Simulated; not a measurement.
# N4P2Li2, a composed functional: a self-consistent calculation at fixed positions

Program: an electronic-structure code (development build), plane waves with its own PAW datasets. The cell matches entry 1540914 of the Crystallography Open Database, at 1.004 times its volume per atom.

## Input

Lengths are in Å, energies in eV and positions fractional. Keys for the starting density, mixing and convergence are left out.

```yaml
crystal:
  lattice:
    - [0.0, 4.581519, 0.0]
    - [4.581519, 0.0, 0.0]
    - [2.29076, 2.29076, -3.564071]
  atoms:
    - { symbol: "N", position: [0.375, 0.2949, 0.75] }
    - { symbol: "N", position: [0.7051, 0.125, 0.25] }
    - { symbol: "N", position: [0.875, 0.9551, 0.75] }
    - { symbol: "N", position: [0.0449, 0.625, 0.25] }
    - { symbol: P, position: [0.0, 0.0, 0.0] }
    - { symbol: P, position: [0.75, 0.25, 0.5] }
    - { symbol: Li, position: [0.5, 0.5, 0.0] }
    - { symbol: Li, position: [0.25, 0.75, 0.5] }
kpoints:
  mp_grid: { grid: [3, 3, 3], shift: [0, 0, 0] }
magnetization:
  spin_polarized: false
scf:
  occupations: { method: fermi_dirac, width: 0.023 }
hamiltonian:
  pseudopotentials: { kind: paw }
  xc:
    exchange: hjs_pbesol
    correlation: pbesol
    exx: { coeff: 0.241, omega: 0.241 }
basis:
  ecutwfc: 420
```

## Result

The hybrid ran on the mesh above. Its free energy and density were then corrected to a 5×5×5 mesh, by adding the change that a PBEsol run showed between the two meshes.

- Free energy: -3424.5166 eV per cell, -428.0646 eV per atom (its zero depends on the PAW datasets)
- Valence electrons: 36
- k-points at the start of the run: 6
- Spin: not polarised

Electrons near each atom are the smooth valence density's integral over a sphere (radii in Å: N 1.02, P 1.39, Li 1.40). The spheres may overlap, only waves up to 11 Å⁻¹ are summed, and the values aren't ionic charges.

| Atom | Electrons |
|---|---|
| N 1 | 5.35 |
| N 2 | 5.35 |
| N 3 | 5.35 |
| N 4 | 5.35 |
| P 5 | 7.62 |
| P 6 | 7.62 |
| Li 7 | 3.28 |
| Li 8 | 3.28 |

Long-wave Fourier components of the smooth valence density, as its integral over the cell times exp(-iG·r), in electrons:

| h k l | d, Å | Re | Im |
|---|---|---|---|
| 0 1 1 | 3.854 | 3.02 | 3.02 |
| 1 0 1 | 3.854 | 3.02 | -3.02 |
| 0 1 0 | 3.854 | 3.02 | -3.02 |
| 1 0 0 | 3.854 | 3.02 | 3.02 |
| 1 1 2 | 2.397 | 4.95 | -9.97 |
| 1 1 0 | 2.397 | 4.95 | 9.97 |
| 1 -1 1 | 2.397 | 4.95 | 9.97 |
| 1 -1 -1 | 2.397 | 4.95 | -9.97 |
| 0 2 1 | 2.291 | -3.50 | 0.00 |
| 2 0 1 | 2.291 | -3.50 | 0.00 |
| 0 1 -1 | 2.109 | -2.75 | -2.75 |
| 1 0 -1 | 2.109 | -2.75 | 2.75 |
| 0 1 2 | 2.109 | -2.75 | 2.75 |
| 1 0 2 | 2.109 | -2.75 | -2.75 |

This state isn't known to be the ground state.
